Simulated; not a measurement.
# Sr2Cd4Sb4, PBE: a self-consistent calculation at fixed positions

Program: an electronic-structure code (development build), plane waves with its own PAW datasets. The cell is strained, with displaced atoms. It was generated, and needn't be a real material.

## Input

Lengths are in Å, energies in eV and positions fractional. Keys for the starting density, mixing and convergence are left out.

```yaml
crystal:
  lattice:
    - [7.120986, 4.042865, -0.029917]
    - [-2.388503, 4.06857, -0.032214]
    - [0.001908, -0.060687, 7.784633]
  atoms:
    - { symbol: Sr, position: [0.998636, 0.012546, 0.006344] }
    - { symbol: Sr, position: [0.505198, 0.510092, 0.989245] }
    - { symbol: Cd, position: [0.169051, 0.500563, 0.638283] }
    - { symbol: Cd, position: [0.681188, 0.996189, 0.630114] }
    - { symbol: Cd, position: [0.348014, 0.00416, 0.380843] }
    - { symbol: Cd, position: [0.829738, 0.492852, 0.372039] }
    - { symbol: Sb, position: [0.164675, 0.52672, 0.247941] }
    - { symbol: Sb, position: [0.672438, 0.004471, 0.245973] }
    - { symbol: Sb, position: [0.351226, 0.996636, 0.737413] }
    - { symbol: Sb, position: [0.818614, 0.483787, 0.748646] }
kpoints:
  mp_grid: { grid: [3, 4, 3], shift: [0.5, 0.0, 0.0] }
magnetization:
  spin_polarized: false
scf:
  occupations: { method: fermi_dirac }
  lower_state_search: "off"
hamiltonian:
  pseudopotentials: { kind: paw }
  xc: pbe
basis:
  ecutwfc: 420
```

## Result

- Free energy: -66048.9299 eV per cell, -6604.8930 eV per atom (its zero depends on the PAW datasets)
- Energy extrapolated to zero smearing: -66048.9239 eV per cell
- Valence electrons: 160
- k-points at the start of the run: 19
- Spin: not polarised

Electrons near each atom are the smooth valence density's integral over a sphere (radii in Å: Sr 1.40, Cd 1.40, Sb 1.40). The spheres may overlap, only waves up to 11 Å⁻¹ are summed, and the values aren't ionic charges.

| Atom | Electrons |
|---|---|
| Sr 1 | 8.02 |
| Sr 2 | 8.03 |
| Cd 3 | 18.68 |
| Cd 4 | 18.79 |
| Cd 5 | 18.73 |
| Cd 6 | 18.73 |
| Sb 7 | 13.20 |
| Sb 8 | 13.24 |
| Sb 9 | 13.25 |
| Sb 10 | 13.26 |

Long-wave Fourier components of the smooth valence density, as its integral over the cell times exp(-iG·r), in electrons:

| h k l | d, Å | Re | Im |
|---|---|---|---|
| 1 0 0 | 8.188 | -2.39 | 3.89 |
| 0 0 1 | 7.784 | -34.9 | 1.87 |
| 1 0 -1 | 5.663 | 1.24 | 1.59 |
| 1 0 1 | 5.620 | 1.92 | -1.61 |
| 0 1 0 | 4.717 | 0.20 | -0.14 |
| 1 -1 0 | 4.113 | -43.9 | 2.15 |
| 2 0 0 | 4.094 | -42.1 | 2.55 |
| 1 1 0 | 4.062 | -37.6 | 0.88 |
| 0 1 -1 | 4.059 | -3.14 | 1.15 |
| 0 1 1 | 4.010 | -0.61 | -0.33 |
| 0 0 2 | 3.892 | -34.0 | -2.16 |
| 1 -1 1 | 3.649 | 27.9 | 3.61 |
| 2 0 -1 | 3.635 | 30.5 | -1.76 |
| 1 -1 -1 | 3.624 | 35.8 | 0.18 |

This state isn't known to be the ground state.
